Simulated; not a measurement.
# Co2Be2, a composed functional: a self-consistent calculation at fixed positions

Program: an electronic-structure code (development build), plane waves with its own PAW datasets. The cell is a crystal's, with a point defect. It was generated, and needn't be a real material.

## Input

Lengths are in Å, energies in eV and positions fractional. Keys for the starting density, mixing and convergence are left out.

```yaml
crystal:
  lattice:
    - [5.119356, -0.025773, -0.003787]
    - [-0.012886, 2.550113, -0.008264]
    - [-0.001894, -0.008264, 2.598393]
  atoms:
    - { symbol: Co, position: [0.98395, 0.992741, 0.978319] }
    - { symbol: Be, position: [0.572551, 0.078286, 0.000267] }
    - { symbol: Be, position: [0.270254, 0.484331, 0.49994] }
    - { symbol: Co, position: [0.702537, 0.464249, 0.543762] }
kpoints:
  mp_grid: { grid: [4, 7, 7], shift: [0.5, 0.5, 0.0] }
magnetization:
  spin_polarized: false
scf:
  occupations: { method: fermi_dirac }
  lower_state_search: "off"
hamiltonian:
  pseudopotentials: { kind: paw }
  xc:
    exchange: { pbe: { weight: 1.0, kappa: 0.716, mu: 0.2561 } }
    correlation: lda
basis:
  ecutwfc: 420
```

## Result

- Free energy: -10525.5493 eV per cell, -2631.3873 eV per atom (its zero depends on the PAW datasets)
- Energy extrapolated to zero smearing: -10525.4779 eV per cell
- Valence electrons: 38
- k-points at the start of the run: 98
- Spin: not polarised

Electrons near each atom are the smooth valence density's integral over a sphere (radii in Å: Co 1.39, Be 1.31). The spheres may overlap, only waves up to 11 Å⁻¹ are summed, and the values aren't ionic charges.

| Atom | Electrons |
|---|---|
| Co 1 | 17.41 |
| Be 2 | 4.40 |
| Be 3 | 2.23 |
| Co 4 | 18.06 |

Long-wave Fourier components of the smooth valence density, as its integral over the cell times exp(-iG·r), in electrons:

| h k l | d, Å | Re | Im |
|---|---|---|---|
| 1 0 0 | 5.119 | 9.24 | 15.3 |
| 0 0 1 | 2.598 | 0.34 | 4.81 |
| 2 0 0 | 2.560 | 1.66 | -4.62 |
| 0 1 0 | 2.550 | 0.23 | -2.39 |
| 1 0 -1 | 2.318 | 16.5 | -9.04 |
| 1 0 1 | 2.316 | 10.6 | -7.89 |
| 1 -1 0 | 2.292 | 11.3 | -9.93 |
| 1 1 0 | 2.273 | 15.8 | -7.18 |
| 0 1 -1 | 1.826 | 16.5 | 3.40 |
| 2 0 -1 | 1.825 | 14.3 | 7.26 |
| 2 0 1 | 1.822 | 16.6 | 5.66 |
| 2 -1 0 | 1.816 | 16.8 | 4.54 |
| 0 1 1 | 1.814 | 17.4 | 1.13 |
| 2 1 0 | 1.797 | 14.2 | 8.45 |

This state isn't known to be the ground state.
